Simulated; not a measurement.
# TiGaCo2, a composed functional: a self-consistent calculation at fixed positions

Program: an electronic-structure code (development build), plane waves with its own PAW datasets. The cell is strained, with displaced atoms. It was generated, and needn't be a real material.

## Input

Lengths are in Å, energies in eV and positions fractional. Keys for the starting density, mixing and convergence are left out.

```yaml
crystal:
  lattice:
    - [-0.013892, 2.932015, 2.941811]
    - [2.939942, -0.004773, 2.932691]
    - [2.940457, 2.923411, -0.005288]
  atoms:
    - { symbol: Ti, position: [0.552924, 0.437463, 0.528225] }
    - { symbol: Ga, position: [0.973179, 0.999357, 0.001599] }
    - { symbol: Co, position: [0.187577, 0.228061, 0.285971] }
    - { symbol: Co, position: [0.809106, 0.718144, 0.738401] }
kpoints:
  mp_grid: { grid: [5, 5, 5], shift: [0.0, 0.5, 0.5] }
magnetization:
  spin_polarized: false
scf:
  occupations: { method: fermi_dirac }
  lower_state_search: "off"
hamiltonian:
  pseudopotentials: { kind: paw }
  xc: { exchange: slater, correlation: pbe }
basis:
  ecutwfc: 420
```

## Result

- Free energy: -16169.4724 eV per cell, -4042.3681 eV per atom (its zero depends on the PAW datasets)
- Energy extrapolated to zero smearing: -16169.4166 eV per cell
- Valence electrons: 59
- k-points at the start of the run: 63
- Spin: not polarised

Electrons near each atom are the smooth valence density's integral over a sphere (radii in Å: Ti 1.40, Ga 1.40, Co 1.39). The spheres may overlap, only waves up to 11 Å⁻¹ are summed, and the values aren't ionic charges.

| Atom | Electrons |
|---|---|
| Ti 1 | 11.37 |
| Ga 2 | 12.54 |
| Co 3 | 17.08 |
| Co 4 | 16.94 |

Long-wave Fourier components of the smooth valence density, as the integral over the cell of the density times exp(-iG·r), in electrons:

| h k l | d, Å | Re | Im |
|---|---|---|---|
| 1 0 0 | 3.406 | 12.1 | 4.38 |
| 0 0 1 | 3.393 | -2.17 | 1.63 |
| 0 1 0 | 3.392 | 1.49 | -3.17 |
| 1 1 1 | 3.385 | -3.71 | 1.96 |
| 0 1 1 | 2.947 | -8.46 | -0.76 |
| 1 1 0 | 2.940 | -7.02 | -2.23 |
| 1 0 1 | 2.930 | -9.10 | -0.49 |
| 1 0 -1 | 2.087 | 28.8 | 1.98 |
| 1 -1 0 | 2.083 | 28.5 | -4.93 |
| 2 1 1 | 2.077 | 27.4 | 2.02 |
| 1 2 1 | 2.076 | 30.4 | 7.74 |
| 0 1 -1 | 2.074 | 30.2 | 7.53 |
| 1 1 2 | 2.073 | 31.4 | 0.13 |
| 1 -1 -1 | 1.781 | -6.28 | 3.90 |

This state isn't known to be the ground state. Spin polarisation was switched off, and a magnetic state may lie much lower.
